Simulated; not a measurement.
# Si2Ce2Au2, PBE +U: a self-consistent calculation at fixed positions

Program: an electronic-structure code (development build), plane waves with its own PAW datasets. The cell is a known structure type with other elements put in, at an estimated volume. It was generated, and needn't be a real material.

## Input

Lengths are in Å, energies in eV and positions fractional. Keys for the starting density, mixing and convergence are left out.

```yaml
crystal:
  lattice:
    - [4.32964805, 0.0, 0.0]
    - [-2.16482353, 3.74958805, 0.0]
    - [0.0, 0.0, 7.6192913]
  atoms:
    - { symbol: Si, position: [0.3333, 0.6667, 0.775] }
    - { symbol: Si, position: [0.6666, 0.3333, 0.275] }
    - { symbol: Ce, position: [0.0, 0.0, 0.0] }
    - { symbol: Ce, position: [0.0, 0.0, 0.5] }
    - { symbol: Au, position: [0.3333, 0.6667, 0.234] }
    - { symbol: Au, position: [0.6666, 0.3333, 0.734] }
kpoints:
  mp_grid: { grid: [5, 5, 3], shift: [0.0, 0.0, 0.5] }
magnetization:
  spin_polarized: true
scf:
  occupations: { method: fermi_dirac }
hamiltonian:
  pseudopotentials: { kind: paw }
  xc: pbe
  hubbard:
    projectors: all-electron-ortho-atomic
    sites: [{ species: Ce, l: f, u_eff: 3.68 }]
basis:
  ecutwfc: 420
```

## Result

- Free energy: -40724.5910 eV per cell, -6787.4318 eV per atom (its zero depends on the PAW datasets)
- Energy extrapolated to zero smearing: -40724.5637 eV per cell
- Valence electrons: 70
- k-points at the start of the run: 24
- Spin: collinear
- Total spin moment of the cell: about 2.0 μB

Electrons near each atom are the smooth valence density's integral over a sphere (radii in Å: Si 1.40, Ce 1.40, Au 1.40). The spheres may overlap, only waves up to 11 Å⁻¹ are summed, and the values aren't ionic charges. The spin moments are the program's own, from other spheres that don't overlap.

| Atom | Electrons | Spin moment, μB |
|---|---|---|
| Si 1 | 3.55 | -0.02 |
| Si 2 | 3.55 | -0.02 |
| Ce 3 | 9.39 | 0.98 |
| Ce 4 | 9.39 | 0.98 |
| Au 5 | 18.10 | 0.00 |
| Au 6 | 18.10 | 0.00 |

Long-wave Fourier components of the smooth valence density, as the integral over the cell of the density times exp(-iG·r), in electrons:

| h k l | d, Å | Re | Im |
|---|---|---|---|
| 0 0 2 | 3.810 | -17.9 | -4.36 |
| 0 1 0 | 3.750 | -3.04 | 0.00 |
| 1 -1 0 | 3.750 | -3.05 | 0.00 |
| 1 0 0 | 3.750 | -3.05 | 0.00 |
| 0 1 1 | 3.364 | 19.6 | 2.70 |
| 0 1 -1 | 3.364 | -19.6 | 2.70 |
| 1 -1 1 | 3.364 | 19.6 | 2.70 |
| 1 -1 -1 | 3.364 | -19.6 | 2.69 |
| 1 0 1 | 3.364 | -19.6 | -2.70 |
| 1 0 -1 | 3.364 | 19.6 | -2.69 |
| 0 1 2 | 2.672 | 18.2 | 1.81 |
| 0 1 -2 | 2.672 | 18.2 | -1.81 |
| 1 0 2 | 2.672 | 18.2 | 1.81 |
| 1 0 -2 | 2.672 | 18.2 | -1.80 |

This state isn't known to be the ground state. An open f shell has many self-consistent states, and a run often ends in a higher one.
